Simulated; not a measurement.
# NNb4S8, PBE: a self-consistent calculation at fixed positions

Program: an electronic-structure code (development build), plane waves with its own PAW datasets. The cell is a known structure type with other elements put in, then strained and with its atoms displaced. It was generated, and needn't be a real material.

## Input

Lengths are in Å, energies in eV and positions fractional. Keys for the starting density, mixing and convergence are left out.

```yaml
crystal:
  lattice:
    - [-0.072199, 5.047105, 4.924093]
    - [5.015635, -0.048693, 4.900587]
    - [4.881892, 4.889857, 0.08505]
  atoms:
    - { symbol: "N", position: [0.002014, 0.996034, 0.995433] }
    - { symbol: Nb, position: [0.605046, 0.600729, 0.605753] }
    - { symbol: Nb, position: [0.176745, 0.598585, 0.614742] }
    - { symbol: Nb, position: [0.603411, 0.606784, 0.182452] }
    - { symbol: Nb, position: [0.603919, 0.184458, 0.605172] }
    - { symbol: S, position: [0.367058, 0.366662, 0.372914] }
    - { symbol: S, position: [0.90285, 0.362588, 0.373308] }
    - { symbol: S, position: [0.366467, 0.361181, 0.904499] }
    - { symbol: S, position: [0.356278, 0.904287, 0.370149] }
    - { symbol: S, position: [0.868424, 0.867335, 0.866471] }
    - { symbol: S, position: [0.404471, 0.867506, 0.861777] }
    - { symbol: S, position: [0.864378, 0.866343, 0.404427] }
    - { symbol: S, position: [0.86519, 0.399453, 0.864624] }
kpoints:
  mp_grid: { grid: [3, 3, 3], shift: [0.5, 0.5, 0.0] }
magnetization:
  spin_polarized: false
scf:
  occupations: { method: fermi_dirac }
  lower_state_search: "off"
hamiltonian:
  pseudopotentials: { kind: paw }
  xc: pbe
basis:
  ecutwfc: 420
```

## Result

- Free energy: -25816.8141 eV per cell, -1985.9088 eV per atom (its zero depends on the PAW datasets)
- Energy extrapolated to zero smearing: -25816.6949 eV per cell
- Valence electrons: 105
- k-points at the start of the run: 14
- Spin: not polarised

Electrons near each atom are the smooth valence density's integral over a sphere (radii in Å: N 1.02, Nb 1.40, S 1.32). The spheres may overlap, only waves up to 11 Å⁻¹ are summed, and the values aren't ionic charges.

| Atom | Electrons |
|---|---|
| N 1 | 4.27 |
| Nb 2 | 11.54 |
| Nb 3 | 11.53 |
| Nb 4 | 11.51 |
| Nb 5 | 11.59 |
| S 6 | 5.59 |
| S 7 | 5.51 |
| S 8 | 5.56 |
| S 9 | 5.46 |
| S 10 | 5.28 |
| S 11 | 5.29 |
| S 12 | 5.26 |
| S 13 | 5.30 |

Long-wave Fourier components of the smooth valence density, as its integral over the cell times exp(-iG·r), in electrons:

| h k l | d, Å | Re | Im |
|---|---|---|---|
| 1 0 0 | 5.808 | -16.1 | 9.64 |
| 0 1 0 | 5.771 | -16.6 | 9.01 |
| 1 1 1 | 5.701 | -16.3 | -9.88 |
| 0 0 1 | 5.570 | -16.2 | 10.8 |
| 1 0 1 | 4.989 | 9.91 | 0.13 |
| 0 1 1 | 4.981 | 10.4 | 0.33 |
| 1 1 0 | 4.869 | 9.68 | 0.23 |
| 1 -1 0 | 3.600 | 6.00 | -0.52 |
| 2 1 1 | 3.524 | 5.63 | 0.60 |
| 1 2 1 | 3.505 | 5.88 | 0.60 |
| 1 0 -1 | 3.459 | 5.41 | -0.58 |
| 1 1 2 | 3.454 | 5.73 | 0.18 |
| 0 1 -1 | 3.446 | 5.65 | 1.15 |
| 2 0 1 | 3.051 | 10.1 | 9.62 |

This state isn't known to be the ground state.
